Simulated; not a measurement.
# Hf2Ge2Te8, PBE: a self-consistent calculation at fixed positions

Program: an electronic-structure code (development build), plane waves with its own PAW datasets. The cell matches entry 2218123 of the Crystallography Open Database, at 0.993 times its volume per atom.

## Input

Lengths are in Å, energies in eV and positions fractional. Keys for the starting density, mixing and convergence are left out.

```yaml
crystal:
  lattice:
    - [3.970597, 0.0, 0.0]
    - [1.985299, -7.958616, 0.0]
    - [0.0, 0.0, -10.948497]
  atoms:
    - { symbol: Hf, position: [0.65202, 0.69596, 0.7718] }
    - { symbol: Hf, position: [0.34798, 0.30404, 0.2718] }
    - { symbol: Ge, position: [0.22772, 0.54456, 0.46122] }
    - { symbol: Ge, position: [0.77228, 0.45544, 0.96122] }
    - { symbol: Te, position: [0.01673, 0.96654, 0.74311] }
    - { symbol: Te, position: [0.98327, 0.03346, 0.24311] }
    - { symbol: Te, position: [0.10126, 0.79748, 0.96034] }
    - { symbol: Te, position: [0.89874, 0.20252, 0.46034] }
    - { symbol: Te, position: [0.27773, 0.44454, 0.69586] }
    - { symbol: Te, position: [0.72227, 0.55546, 0.19586] }
    - { symbol: Te, position: [0.38127, 0.23746, 0.99983] }
    - { symbol: Te, position: [0.61873, 0.76254, 0.49983] }
kpoints:
  mp_grid: { grid: [5, 3, 2], shift: [0.5, 0.5, 0.0] }
magnetization:
  spin_polarized: false
scf:
  occupations: { method: fermi_dirac }
  lower_state_search: "off"
hamiltonian:
  pseudopotentials: { kind: paw }
  xc: pbe
basis:
  ecutwfc: 420
```

## Result

- Free energy: -95877.7492 eV per cell, -7989.8124 eV per atom (its zero depends on the PAW datasets)
- Energy extrapolated to zero smearing: -95877.7422 eV per cell
- Valence electrons: 208
- k-points at the start of the run: 16
- Spin: not polarised

Electrons near each atom are the smooth valence density's integral over a sphere (radii in Å: Hf 1.40, Ge 1.40, Te 1.40). The spheres may overlap, only waves up to 11 Å⁻¹ are summed, and the values aren't ionic charges.

| Atom | Electrons |
|---|---|
| Hf 1 | 23.91 |
| Hf 2 | 23.91 |
| Ge 3 | 12.87 |
| Ge 4 | 12.87 |
| Te 5 | 14.12 |
| Te 6 | 14.12 |
| Te 7 | 14.13 |
| Te 8 | 14.13 |
| Te 9 | 14.19 |
| Te 10 | 14.19 |
| Te 11 | 14.16 |
| Te 12 | 14.16 |

Long-wave Fourier components of the smooth valence density, as its integral over the cell times exp(-iG·r), in electrons:

| h k l | d, Å | Re | Im |
|---|---|---|---|
| 0 1 0 | 7.959 | -29.4 | 0.00 |
| 0 1 1 | 6.438 | -45.4 | 0.13 |
| 0 1 -1 | 6.438 | 45.4 | 0.13 |
| 0 0 2 | 5.474 | -19.2 | 17.4 |
| 0 1 2 | 4.510 | -3.62 | 1.74 |
| 0 1 -2 | 4.510 | -3.62 | -1.74 |
| 0 2 0 | 3.979 | -15.9 | 0.00 |
| 1 0 0 | 3.853 | -0.14 | 0.00 |
| 1 1 0 | 3.853 | -0.14 | 0.00 |
| 0 2 1 | 3.740 | -3.73 | 11.0 |
| 0 2 -1 | 3.740 | 3.73 | 11.0 |
| 1 0 1 | 3.634 | -10.7 | 4.77 |
| 1 0 -1 | 3.634 | 10.7 | 4.77 |
| 1 1 1 | 3.634 | 10.7 | -4.77 |

This state isn't known to be the ground state.
